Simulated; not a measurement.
# Sr2N4H8, PBE: a self-consistent calculation at fixed positions

Program: an electronic-structure code (development build), plane waves with its own PAW datasets. The cell is strained, with displaced atoms. It was generated, and needn't be a real material.

## Input

Lengths are in Å, energies in eV and positions fractional. Keys for the starting density, mixing and convergence are left out.

```yaml
crystal:
  lattice:
    - [-0.013295, 5.454475, -0.061578]
    - [5.490164, -0.013295, -0.001266]
    - [2.739701, 2.782213, -5.502654]
  atoms:
    - { symbol: Sr, position: [0.995491, 0.997698, 0.996884] }
    - { symbol: Sr, position: [0.75058, 0.246978, 0.501391] }
    - { symbol: "N", position: [0.241586, 0.236807, 0.520475] }
    - { symbol: "N", position: [0.990404, 0.492006, 0.01685] }
    - { symbol: "N", position: [0.511968, 0.008547, 0.980422] }
    - { symbol: "N", position: [0.75744, 0.763955, 0.477553] }
    - { symbol: H, position: [0.857817, 0.699301, 0.603524] }
    - { symbol: H, position: [0.447291, 0.78489, 0.099209] }
    - { symbol: H, position: [0.539524, 0.697915, 0.60474] }
    - { symbol: H, position: [0.449925, 0.098803, 0.101963] }
    - { symbol: H, position: [0.890649, 0.548698, 0.902301] }
    - { symbol: H, position: [0.302549, 0.14408, 0.39644] }
    - { symbol: H, position: [0.210303, 0.549801, 0.898613] }
    - { symbol: H, position: [0.298611, 0.461294, 0.398139] }
kpoints:
  mp_grid: { grid: [4, 4, 4], shift: [0.5, 0.5, 0.0] }
magnetization:
  spin_polarized: false
scf:
  occupations: { method: fermi_dirac }
  lower_state_search: "off"
hamiltonian:
  pseudopotentials: { kind: paw }
  xc: pbe
basis:
  ecutwfc: 420
```

## Result

- Free energy: -8758.7366 eV per cell, -625.6240 eV per atom (its zero depends on the PAW datasets)
- Energy extrapolated to zero smearing: -8758.7366 eV per cell
- Valence electrons: 48
- k-points at the start of the run: 32
- Spin: not polarised

Electrons near each atom are the smooth valence density's integral over a sphere (radii in Å: Sr 1.40, N 1.02, H 0.66). The spheres may overlap, only waves up to 11 Å⁻¹ are summed, and the values aren't ionic charges.

| Atom | Electrons |
|---|---|
| Sr 1 | 8.06 |
| Sr 2 | 8.05 |
| N 3 | 5.07 |
| N 4 | 5.12 |
| N 5 | 5.11 |
| N 6 | 5.06 |
| H 7 | 0.79 |
| H 8 | 0.82 |
| H 9 | 0.87 |
| H 10 | 0.89 |
| H 11 | 0.88 |
| H 12 | 0.86 |
| H 13 | 0.87 |
| H 14 | 0.81 |

Long-wave Fourier components of the smooth valence density, as its integral over the cell times exp(-iG·r), in electrons:

| h k l | d, Å | Re | Im |
|---|---|---|---|
| 0 0 1 | 5.470 | 0.06 | 0.24 |
| 1 0 1 | 4.925 | 6.47 | -5.90 |
| 0 1 1 | 4.908 | 6.16 | 6.65 |
| 0 1 0 | 4.906 | 6.67 | -6.13 |
| 1 0 0 | 4.837 | 6.23 | 6.55 |
| 1 -1 0 | 3.878 | -0.05 | 0.36 |
| 1 1 1 | 3.860 | -0.03 | 0.34 |
| 1 -1 1 | 3.188 | -6.85 | -0.04 |
| 1 1 2 | 3.178 | -6.90 | 0.21 |
| 1 -1 -1 | 3.141 | -6.83 | 0.00 |
| 1 1 0 | 3.130 | -6.76 | 0.32 |
| 1 0 2 | 3.063 | 4.50 | 5.05 |
| 0 1 2 | 3.038 | 4.58 | -4.36 |
| 0 1 -1 | 3.037 | 4.17 | 4.69 |

This state isn't known to be the ground state.
